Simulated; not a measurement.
# CrRu, PBE: a self-consistent calculation at fixed positions

Program: an electronic-structure code (development build), plane waves with its own PAW datasets. The system is an isolated atom, molecule or cluster in a periodic box.

## Input

Lengths are in Å, energies in eV and positions fractional. Keys for the starting density, mixing and convergence are left out.

```yaml
crystal:
  lattice:
    - [14.234328, 0.0, 0.0]
    - [0.0, 11.165624, 0.0]
    - [0.0, 0.0, 11.85564]
  atoms:
    - { symbol: Cr, position: [0.605359542, 0.497127051, 0.478927137], spin: 6.0 }
    - { symbol: Ru, position: [0.394640458, 0.502872949, 0.521072863], spin: 4.0 }
kpoints:
  mp_grid: { grid: [1, 1, 1], shift: [0.0, 0.0, 0.0] }
magnetization:
  spin_polarized: true
scf:
  occupations: { method: fermi_dirac }
hamiltonian:
  pseudopotentials: { kind: paw }
  xc: pbe
basis:
  ecutwfc: 420
```

## Result

- Free energy: -9246.8242 eV per cell, -4623.4121 eV per atom (its zero depends on the PAW datasets)
- Energy extrapolated to zero smearing: -9246.7882 eV per cell
- Valence electrons: 30
- k-points at the start of the run: 1
- Spin: collinear
- Total spin moment of the cell: about 2.0 μB

Electrons near each atom are the smooth valence density's integral over a sphere (radii in Å: Cr 1.40, Ru 1.40). The spheres may overlap, only waves up to 11 Å⁻¹ are summed, and the values aren't ionic charges. The spin moments are the program's own, from other spheres that don't overlap.

| Atom | Electrons | Spin moment, μB |
|---|---|---|
| Cr 1 | 12.73 | 4.53 |
| Ru 2 | 14.50 | -2.69 |

Long-wave Fourier components of the smooth valence density, as its integral over the cell times exp(-iG·r), in electrons:

| h k l | d, Å | Re | Im |
|---|---|---|---|
| 1 0 0 | 14.234 | -23.2 | -1.27 |
| 0 0 1 | 11.856 | -28.7 | 0.27 |
| 0 1 0 | 11.166 | -28.8 | 0.04 |
| 1 0 1 | 9.110 | 24.4 | 0.96 |
| 1 0 -1 | 9.110 | 19.9 | 1.35 |
| 1 1 0 | 8.785 | 22.6 | 1.12 |
| 1 -1 0 | 8.785 | 22.0 | 1.18 |
| 0 1 1 | 8.128 | 27.5 | -0.28 |
| 0 1 -1 | 8.128 | 27.6 | 0.21 |
| 2 0 0 | 7.117 | 6.93 | 1.63 |
| 1 1 1 | 7.059 | -23.8 | -0.84 |
| 1 1 -1 | 7.059 | -19.5 | -1.19 |
| 1 -1 1 | 7.059 | -23.3 | -0.90 |
| 1 -1 -1 | 7.059 | -18.8 | -1.24 |

This state isn't known to be the ground state.
